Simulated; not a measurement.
# Br4Se4, PBE: a self-consistent calculation at fixed positions

Program: an electronic-structure code (development build), plane waves with its own PAW datasets. The cell is a known structure type with other elements put in, then strained and with its atoms displaced. It was generated, and needn't be a real material.

## Input

Lengths are in Å, energies in eV and positions fractional. Keys for the starting density, mixing and convergence are left out.

```yaml
crystal:
  lattice:
    - [-14.341911, -0.052567, 0.17767]
    - [-0.047765, -3.469405, 2.779058]
    - [-0.021314, 3.41513, 2.708816]
  atoms:
    - { symbol: Br, position: [0.83521, 0.942503, 0.070188] }
    - { symbol: Br, position: [0.156708, 0.0655, 0.936635] }
    - { symbol: Br, position: [0.655744, 0.430909, 0.560003] }
    - { symbol: Br, position: [0.343102, 0.572483, 0.467306] }
    - { symbol: Se, position: [0.952561, 0.183969, 0.426926] }
    - { symbol: Se, position: [0.046125, 0.399912, 0.18467] }
    - { symbol: Se, position: [0.547469, 0.70416, 0.914846] }
    - { symbol: Se, position: [0.453126, 0.926201, 0.712525] }
kpoints:
  mp_grid: { grid: [2, 4, 4], shift: [0.5, 0.5, 0.5] }
magnetization:
  spin_polarized: false
scf:
  occupations: { method: fermi_dirac, width: 0.0189 }
  lower_state_search: "off"
hamiltonian:
  pseudopotentials: { kind: paw }
  xc: pbe
basis:
  ecutwfc: 420
```

## Result

- Free energy: -33008.2598 eV per cell, -4126.0325 eV per atom (its zero depends on the PAW datasets)
- Energy extrapolated to zero smearing: -33008.2598 eV per cell
- Valence electrons: 92
- k-points at the start of the run: 16
- Spin: not polarised

Electrons near each atom are the smooth valence density's integral over a sphere (radii in Å: Br 1.40, Se 1.40). The spheres may overlap, only waves up to 11 Å⁻¹ are summed, and the values aren't ionic charges.

| Atom | Electrons |
|---|---|
| Br 1 | 6.02 |
| Br 2 | 6.13 |
| Br 3 | 6.08 |
| Br 4 | 6.07 |
| Se 5 | 15.21 |
| Se 6 | 15.33 |
| Se 7 | 15.47 |
| Se 8 | 15.43 |

Long-wave Fourier components of the smooth valence density, as its integral over the cell times exp(-iG·r), in electrons:

| h k l | d, Å | Re | Im |
|---|---|---|---|
| 1 0 0 | 14.338 | -0.29 | 0.35 |
| 2 0 0 | 7.169 | 39.0 | -0.14 |
| 3 0 0 | 4.779 | 0.04 | -0.33 |
| 0 1 0 | 4.332 | 2.82 | -1.35 |
| 0 0 1 | 4.249 | 1.28 | 2.09 |
| 1 1 0 | 4.175 | -4.04 | -35.4 |
| 1 -1 0 | 4.120 | -3.50 | 35.7 |
| 1 0 1 | 4.090 | -3.98 | -35.2 |
| 1 0 -1 | 4.057 | -5.84 | 34.2 |
| 2 1 0 | 3.748 | 1.67 | 14.8 |
| 2 0 1 | 3.679 | -0.19 | -15.2 |
| 2 -1 0 | 3.669 | 1.45 | 16.9 |
| 2 0 -1 | 3.632 | 2.40 | -17.4 |
| 4 0 0 | 3.585 | 8.32 | -0.49 |

This state isn't known to be the ground state.
